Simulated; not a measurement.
# Zn6Ag3Au3, a composed functional: a self-consistent calculation at fixed positions

Program: an electronic-structure code (development build), plane waves with its own PAW datasets. The cell is a slab in vacuum. It was generated, and needn't be a real material.

## Input

Lengths are in Å, energies in eV and positions fractional. Keys for the starting density, mixing and convergence are left out.

```yaml
crystal:
  lattice:
    - [4.343746, 0.0, 0.0]
    - [2.161753, 3.885655, 0.0]
    - [0.0, 0.0, 26.87717592]
  atoms:
    - { symbol: Zn, position: [0.50042, 0.563347, 0.42313371] }
    - { symbol: Zn, position: [0.979241, 0.823785, 0.54503916] }
    - { symbol: Zn, position: [0.315619, 0.234798, 0.68374654] }
    - { symbol: Zn, position: [0.868161, 0.849357, 0.3530105] }
    - { symbol: Zn, position: [0.256606, 0.227753, 0.48954017] }
    - { symbol: Zn, position: [0.690733, 0.547583, 0.61904681] }
    - { symbol: Ag, position: [0.28331, 0.172272, 0.38268399] }
    - { symbol: Ag, position: [0.584588, 0.584551, 0.51814631] }
    - { symbol: Ag, position: [0.914219, 0.914186, 0.64887121] }
    - { symbol: Au, position: [0.516618, 0.557744, 0.31625347] }
    - { symbol: Au, position: [0.997631, 0.836214, 0.45813298] }
    - { symbol: Au, position: [0.321577, 0.150469, 0.59433531] }
kpoints:
  mp_grid: { grid: [5, 5, 1], shift: [0.0, 0.5, 0.0] }
magnetization:
  spin_polarized: false
scf:
  occupations: { method: gaussian, width: 0.0709 }
  lower_state_search: "off"
hamiltonian:
  pseudopotentials: { kind: paw }
  xc: { exchange: { slater: 0.54, rpbe: 0.46 }, correlation: pbe }
efield:
  axis: 3
  dipole_correction: true
basis:
  ecutwfc: 420
```

## Result

- Free energy: -80920.3458 eV per cell, -6743.3622 eV per atom (its zero depends on the PAW datasets)
- Energy extrapolated to zero smearing: -80920.3401 eV per cell
- Valence electrons: 186
- k-points at the start of the run: 13
- Spin: not polarised

Electrons near each atom are the smooth valence density's integral over a sphere (radii in Å: Zn 1.40, Ag 1.40, Au 1.40). The spheres may overlap, only waves up to 11 Å⁻¹ are summed, and the values aren't ionic charges.

| Atom | Electrons |
|---|---|
| Zn 1 | 11.81 |
| Zn 2 | 11.61 |
| Zn 3 | 11.21 |
| Zn 4 | 11.33 |
| Zn 5 | 11.44 |
| Zn 6 | 11.53 |
| Ag 7 | 18.15 |
| Ag 8 | 18.37 |
| Ag 9 | 18.25 |
| Au 10 | 17.71 |
| Au 11 | 18.23 |
| Au 12 | 18.02 |

Long-wave Fourier components of the smooth valence density, as its integral over the cell times exp(-iG·r), in electrons:

| h k l | d, Å | Re | Im |
|---|---|---|---|
| 0 0 1 | 26.877 | -140 | -0.46 |
| 0 0 2 | 13.439 | 42.8 | -1.82 |
| 0 0 3 | 8.959 | 27.4 | 4.20 |
| 0 0 4 | 6.719 | -31.1 | -1.90 |
| 0 0 5 | 5.375 | -4.68 | -4.52 |
| 0 0 6 | 4.479 | 29.5 | 8.51 |
| 0 1 0 | 3.886 | 3.38 | 11.6 |
| 0 1 1 | 3.846 | 6.73 | 2.71 |
| 0 1 -1 | 3.846 | -13.1 | -25.4 |
| 0 0 7 | 3.840 | -23.8 | -5.46 |
| 1 0 0 | 3.796 | -10.4 | -11.3 |
| 1 1 0 | 3.787 | -2.13 | 6.48 |
| 1 0 1 | 3.759 | 2.78 | 21.8 |
| 1 0 -1 | 3.759 | 6.11 | -2.97 |

This state isn't known to be the ground state.
